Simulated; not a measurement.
# K7H7, PBE: a self-consistent calculation at fixed positions

Program: an electronic-structure code (development build), plane waves with its own PAW datasets. The cell is a slab in vacuum. It was generated, and needn't be a real material.

## Input

Lengths are in Å, energies in eV and positions fractional. Keys for the starting density, mixing and convergence are left out.

```yaml
crystal:
  lattice:
    - [4.044287, 0.0, 0.0]
    - [-2.008222, 3.483745, 0.0]
    - [0.0, 0.0, 33.660375]
  atoms:
    - { symbol: K, position: [0.229075, 0.696952, 0.076879] }
    - { symbol: K, position: [0.615215, 0.481004, 0.170472] }
    - { symbol: K, position: [0.946117, 0.085598, 0.268605] }
    - { symbol: K, position: [0.250687, 0.762859, 0.36908] }
    - { symbol: K, position: [0.584571, 0.470699, 0.470706] }
    - { symbol: K, position: [0.907727, 0.103081, 0.563882] }
    - { symbol: K, position: [0.219217, 0.775753, 0.662758] }
    - { symbol: H, position: [0.636053, 0.420982, 0.021798] }
    - { symbol: H, position: [0.911209, 0.047418, 0.126272] }
    - { symbol: H, position: [0.205361, 0.733538, 0.219821] }
    - { symbol: H, position: [0.561931, 0.403094, 0.316177] }
    - { symbol: H, position: [0.886286, 0.105417, 0.41546] }
    - { symbol: H, position: [0.206899, 0.715806, 0.51725] }
    - { symbol: H, position: [0.582811, 0.405772, 0.612353] }
kpoints:
  mp_grid: { grid: [5, 5, 1], shift: [0.5, 0.5, 0.0] }
magnetization:
  spin_polarized: false
scf:
  occupations: { method: fermi_dirac }
  lower_state_search: "off"
hamiltonian:
  pseudopotentials: { kind: paw }
  xc: pbe
basis:
  ecutwfc: 420
```

## Result

- Free energy: -10876.1374 eV per cell, -776.8670 eV per atom (its zero depends on the PAW datasets)
- Energy extrapolated to zero smearing: -10876.0832 eV per cell
- Valence electrons: 70
- k-points at the start of the run: 13
- Spin: not polarised

Electrons near each atom are the smooth valence density's integral over a sphere (radii in Å: K 1.40, H 0.66). The spheres may overlap, only waves up to 11 Å⁻¹ are summed, and the values aren't ionic charges.

| Atom | Electrons |
|---|---|
| K 1 | 7.82 |
| K 2 | 7.84 |
| K 3 | 7.83 |
| K 4 | 7.83 |
| K 5 | 7.83 |
| K 6 | 7.84 |
| K 7 | 7.82 |
| H 8 | 0.52 |
| H 9 | 0.61 |
| H 10 | 0.61 |
| H 11 | 0.60 |
| H 12 | 0.60 |
| H 13 | 0.61 |
| H 14 | 0.60 |

Long-wave Fourier components of the smooth valence density, as its integral over the cell times exp(-iG·r), in electrons:

| h k l | d, Å | Re | Im |
|---|---|---|---|
| 0 0 1 | 33.660 | -17.7 | -20.5 |
| 0 0 2 | 16.830 | 2.35 | -15.9 |
| 0 0 3 | 11.220 | 0.52 | -0.67 |
| 0 0 4 | 8.415 | -6.08 | -1.81 |
| 0 0 5 | 6.732 | -4.32 | -5.47 |
| 0 0 6 | 5.610 | 1.68 | -2.15 |
| 0 0 7 | 4.809 | -4.51 | 3.64 |
| 0 0 8 | 4.207 | -5.36 | -3.86 |
| 0 0 9 | 3.740 | -3.18 | -7.54 |
| 1 0 0 | 3.504 | 2.58 | -4.51 |
| 1 -1 0 | 3.492 | -2.90 | -0.53 |
| 1 0 1 | 3.485 | 0.52 | -0.75 |
| 1 0 -1 | 3.485 | -4.33 | -2.61 |
| 0 1 0 | 3.484 | -3.24 | 8.12 |

This state isn't known to be the ground state.
